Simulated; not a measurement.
# Ir2O6Pb2, r2SCAN: a self-consistent calculation at fixed positions

Program: an electronic-structure code (development build), plane waves with its own PAW datasets. The cell is a known structure type with other elements put in, at an estimated volume. It was generated, and needn't be a real material.

## Input

Lengths are in Å, energies in eV and positions fractional. Keys for the starting density, mixing and convergence are left out.

```yaml
crystal:
  lattice:
    - [4.06488493, 0.0, 0.0]
    - [0.0, 4.06488493, 0.0]
    - [0.0, 0.0, 8.12976987]
  atoms:
    - { symbol: Ir, position: [0.0, 0.0, 0.0], spin: 5.0 }
    - { symbol: Ir, position: [0.0, 0.0, 0.5], spin: 5.0 }
    - { symbol: O, position: [0.5, 0.0, 0.0] }
    - { symbol: O, position: [0.5, 0.0, 0.5] }
    - { symbol: O, position: [0.0, 0.5, 0.0] }
    - { symbol: O, position: [0.0, 0.5, 0.5] }
    - { symbol: O, position: [0.0, 0.0, 0.25] }
    - { symbol: O, position: [0.0, 0.0, 0.75] }
    - { symbol: Pb, position: [0.5, 0.5, 0.25] }
    - { symbol: Pb, position: [0.5, 0.5, 0.75] }
kpoints:
  mp_grid: { grid: [5, 5, 3], shift: [0.0, 0.0, 0.0] }
magnetization:
  spin_polarized: true
scf:
  occupations: { method: fermi_dirac }
hamiltonian:
  pseudopotentials: { kind: paw }
  xc: r2scan
basis:
  ecutwfc: 500
```

## Result

- Free energy: -51142.7703 eV per cell, -5114.2770 eV per atom (its zero depends on the PAW datasets)
- Energy extrapolated to zero smearing: -51142.6528 eV per cell
- Valence electrons: 98
- k-points at the start of the run: 12
- Spin: collinear
- Total spin moment of the cell: about 1.6 μB

Electrons near each atom are the smooth valence density's integral over a sphere (radii in Å: Ir 1.40, O 0.95, Pb 1.40). The spheres may overlap, only waves up to 11 Å⁻¹ are summed, and the values aren't ionic charges. The spin moments are the program's own, from other spheres that don't overlap.

| Atom | Electrons | Spin moment, μB |
|---|---|---|
| Ir 1 | 16.19 | 0.40 |
| Ir 2 | 16.19 | 0.40 |
| O 3 | 5.68 | 0.09 |
| O 4 | 5.68 | 0.09 |
| O 5 | 5.68 | 0.09 |
| O 6 | 5.68 | 0.09 |
| O 7 | 5.68 | 0.08 |
| O 8 | 5.68 | 0.08 |
| Pb 9 | 11.70 | 0.01 |
| Pb 10 | 11.70 | 0.01 |

Long-wave Fourier components of the smooth valence density, as its integral over the cell times exp(-iG·r), in electrons:

| h k l | d, Å | Re | Im |
|---|---|---|---|
| 0 0 2 | 4.065 | 15.8 | 0.00 |
| 0 1 0 | 4.065 | 15.8 | 0.00 |
| 1 0 0 | 4.065 | 15.8 | 0.00 |
| 0 1 2 | 2.874 | 24.2 | 0.00 |
| 0 1 -2 | 2.874 | 24.2 | 0.00 |
| 1 0 2 | 2.874 | 24.2 | 0.00 |
| 1 0 -2 | 2.874 | 24.2 | 0.00 |
| 1 1 0 | 2.874 | 24.2 | 0.00 |
| 1 -1 0 | 2.874 | 24.2 | 0.00 |
| 1 1 2 | 2.347 | -18.2 | 0.00 |
| 1 1 -2 | 2.347 | -18.2 | 0.00 |
| 1 -1 2 | 2.347 | -18.2 | 0.00 |
| 1 -1 -2 | 2.347 | -18.2 | 0.00 |
| 0 0 4 | 2.032 | 39.0 | 0.00 |

This state isn't known to be the ground state.
